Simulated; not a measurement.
# Ba3Bi4O12, a composed functional: a self-consistent calculation at fixed positions

Program: an electronic-structure code (development build), plane waves with its own PAW datasets. The cell is a crystal's, with a point defect. It was generated, and needn't be a real material.

## Input

Lengths are in Å, energies in eV and positions fractional. Keys for the starting density, mixing and convergence are left out.

```yaml
crystal:
  lattice:
    - [3.214462, 1.841964, 5.172691]
    - [-3.163408, 1.820758, 5.148771]
    - [-3.200137, -9.047263, 5.106019]
  atoms:
    - { symbol: Ba, position: [0.868123, 0.229999, 0.644216] }
    - { symbol: Ba, position: [0.09728, 0.827365, 0.368509] }
    - { symbol: Ba, position: [0.582176, 0.759094, 0.878282] }
    - { symbol: Bi, position: [0.013881, 0.955547, 0.003143] }
    - { symbol: Bi, position: [0.527918, 0.019697, 0.51298] }
    - { symbol: Bi, position: [0.806677, 0.464755, 0.25157] }
    - { symbol: Bi, position: [0.255684, 0.496936, 0.750884] }
    - { symbol: O, position: [0.923248, 0.694242, 0.15131] }
    - { symbol: O, position: [0.434134, 0.682236, 0.642579] }
    - { symbol: O, position: [0.618975, 0.761527, 0.363652] }
    - { symbol: O, position: [0.112522, 0.82599, 0.827807] }
    - { symbol: O, position: [0.078835, 0.292552, 0.371052] }
    - { symbol: O, position: [0.577014, 0.295681, 0.880703] }
    - { symbol: O, position: [0.566988, 0.307999, 0.372509] }
    - { symbol: O, position: [0.049187, 0.381343, 0.891558] }
    - { symbol: O, position: [0.870632, 0.220034, 0.158364] }
    - { symbol: O, position: [0.42816, 0.207484, 0.674773] }
    - { symbol: O, position: [0.398939, 0.69322, 0.103053] }
    - { symbol: O, position: [0.897953, 0.711767, 0.600981] }
kpoints:
  mp_grid: { grid: [4, 4, 2], shift: [0.5, 0.5, 0.0] }
magnetization:
  spin_polarized: false
scf:
  occupations: { method: fermi_dirac }
  lower_state_search: "off"
hamiltonian:
  pseudopotentials: { kind: paw }
  xc: { exchange: slater, correlation: lyp }
basis:
  ecutwfc: 420
```

## Result

- Free energy: -71589.6673 eV per cell, -3767.8772 eV per atom (its zero depends on the PAW datasets)
- Energy extrapolated to zero smearing: -71589.5039 eV per cell
- Valence electrons: 162
- k-points at the start of the run: 16
- Spin: not polarised

Electrons near each atom are the smooth valence density's integral over a sphere (radii in Å: Ba 1.40, Bi 1.40, O 0.95). The spheres may overlap, only waves up to 11 Å⁻¹ are summed, and the values aren't ionic charges.

| Atom | Electrons |
|---|---|
| Ba 1 | 7.34 |
| Ba 2 | 7.30 |
| Ba 3 | 7.32 |
| Bi 4 | 12.60 |
| Bi 5 | 12.72 |
| Bi 6 | 13.56 |
| Bi 7 | 13.07 |
| O 8 | 5.57 |
| O 9 | 5.50 |
| O 10 | 5.36 |
| O 11 | 5.57 |
| O 12 | 5.74 |
| O 13 | 5.52 |
| O 14 | 5.46 |
| O 15 | 5.41 |
| O 16 | 5.57 |
| O 17 | 5.60 |
| O 18 | 5.42 |
| O 19 | 5.53 |

Long-wave Fourier components of the smooth valence density, as its integral over the cell times exp(-iG·r), in electrons:

| h k l | d, Å | Re | Im |
|---|---|---|---|
| 0 0 1 | 10.228 | -5.13 | 7.37 |
| 1 0 0 | 5.442 | 6.81 | 7.41 |
| 0 1 1 | 5.405 | -2.55 | 8.18 |
| 1 1 0 | 5.393 | 8.17 | 0.87 |
| 1 0 -1 | 5.213 | -2.95 | 9.55 |
| 0 1 0 | 5.165 | -7.11 | 5.59 |
| 1 1 1 | 5.153 | -1.53 | -5.03 |
| 0 0 2 | 5.114 | -10.1 | 5.95 |
| 1 0 1 | 4.478 | 42.4 | -15.9 |
| 0 1 2 | 4.468 | 41.1 | 5.05 |
| 1 1 -1 | 4.462 | 44.8 | -3.27 |
| 1 0 -2 | 4.119 | -9.49 | 3.65 |
| 0 1 -1 | 4.087 | -3.91 | 5.67 |
| 1 1 2 | 4.081 | -1.04 | -0.56 |

This state isn't known to be the ground state.
